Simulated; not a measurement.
# Ti2Al2Sr3, a composed functional: a self-consistent calculation at fixed positions

Program: an electronic-structure code (development build), plane waves with its own PAW datasets. The cell is a known structure type with other elements put in, at an estimated volume. It was generated, and needn't be a real material.

## Input

Lengths are in Å, energies in eV and positions fractional. Keys for the starting density, mixing and convergence are left out.

```yaml
crystal:
  lattice:
    - [0.0, 0.0, 4.74454404]
    - [4.28486879, 0.0, 0.0]
    - [2.14243389, 9.49820564, -2.37227252]
  atoms:
    - { symbol: Ti, position: [0.3584, 0.6416, 0.7168] }
    - { symbol: Ti, position: [0.6416, 0.3584, 0.2832] }
    - { symbol: Al, position: [0.4351, 0.0649, 0.8702] }
    - { symbol: Al, position: [0.5649, 0.9351, 0.1298] }
    - { symbol: Sr, position: [0.0, 0.5, 0.0] }
    - { symbol: Sr, position: [0.1832, 0.8168, 0.3664] }
    - { symbol: Sr, position: [0.8168, 0.1832, 0.6336] }
kpoints:
  mp_grid: { grid: [4, 4, 2], shift: [0.5, 0.5, 0.0] }
magnetization:
  spin_polarized: false
scf:
  occupations: { method: fermi_dirac }
  lower_state_search: "off"
hamiltonian:
  pseudopotentials: { kind: paw }
  xc: { exchange: r2scan, correlation: pbesol }
basis:
  ecutwfc: 500
```

## Result

- Free energy: -16782.3945 eV per cell, -2397.4849 eV per atom (its zero depends on the PAW datasets)
- Energy extrapolated to zero smearing: -16782.2795 eV per cell
- Valence electrons: 60
- k-points at the start of the run: 16
- Spin: not polarised

Electrons near each atom are the smooth valence density's integral over a sphere (radii in Å: Ti 1.40, Al 1.40, Sr 1.40). The spheres may overlap, only waves up to 11 Å⁻¹ are summed, and the values aren't ionic charges.

| Atom | Electrons |
|---|---|
| Ti 1 | 10.72 |
| Ti 2 | 10.72 |
| Al 3 | 2.30 |
| Al 4 | 2.30 |
| Sr 5 | 8.05 |
| Sr 6 | 8.11 |
| Sr 7 | 8.11 |

Long-wave Fourier components of the smooth valence density, as its integral over the cell times exp(-iG·r), in electrons:

| h k l | d, Å | Re | Im |
|---|---|---|---|
| 0 0 1 | 9.498 | -4.10 | 0.00 |
| 0 0 2 | 4.749 | -12.4 | 0.00 |
| 1 0 0 | 4.603 | -2.50 | 0.00 |
| 1 0 -1 | 4.603 | -2.50 | 0.00 |
| 0 1 0 | 4.180 | -9.96 | 0.00 |
| 0 1 1 | 4.180 | -9.96 | 0.00 |
| 1 0 1 | 3.797 | 9.03 | 0.00 |
| 1 0 -2 | 3.797 | 9.03 | 0.00 |
| 0 1 2 | 3.549 | -1.02 | 0.00 |
| 0 1 -1 | 3.549 | -1.02 | 0.00 |
| 1 1 0 | 3.180 | 18.4 | 0.00 |
| 1 -1 -1 | 3.180 | 18.4 | 0.00 |
| 0 0 3 | 3.166 | 20.2 | 0.00 |
| 1 1 1 | 3.015 | -14.4 | 0.00 |

This state isn't known to be the ground state.
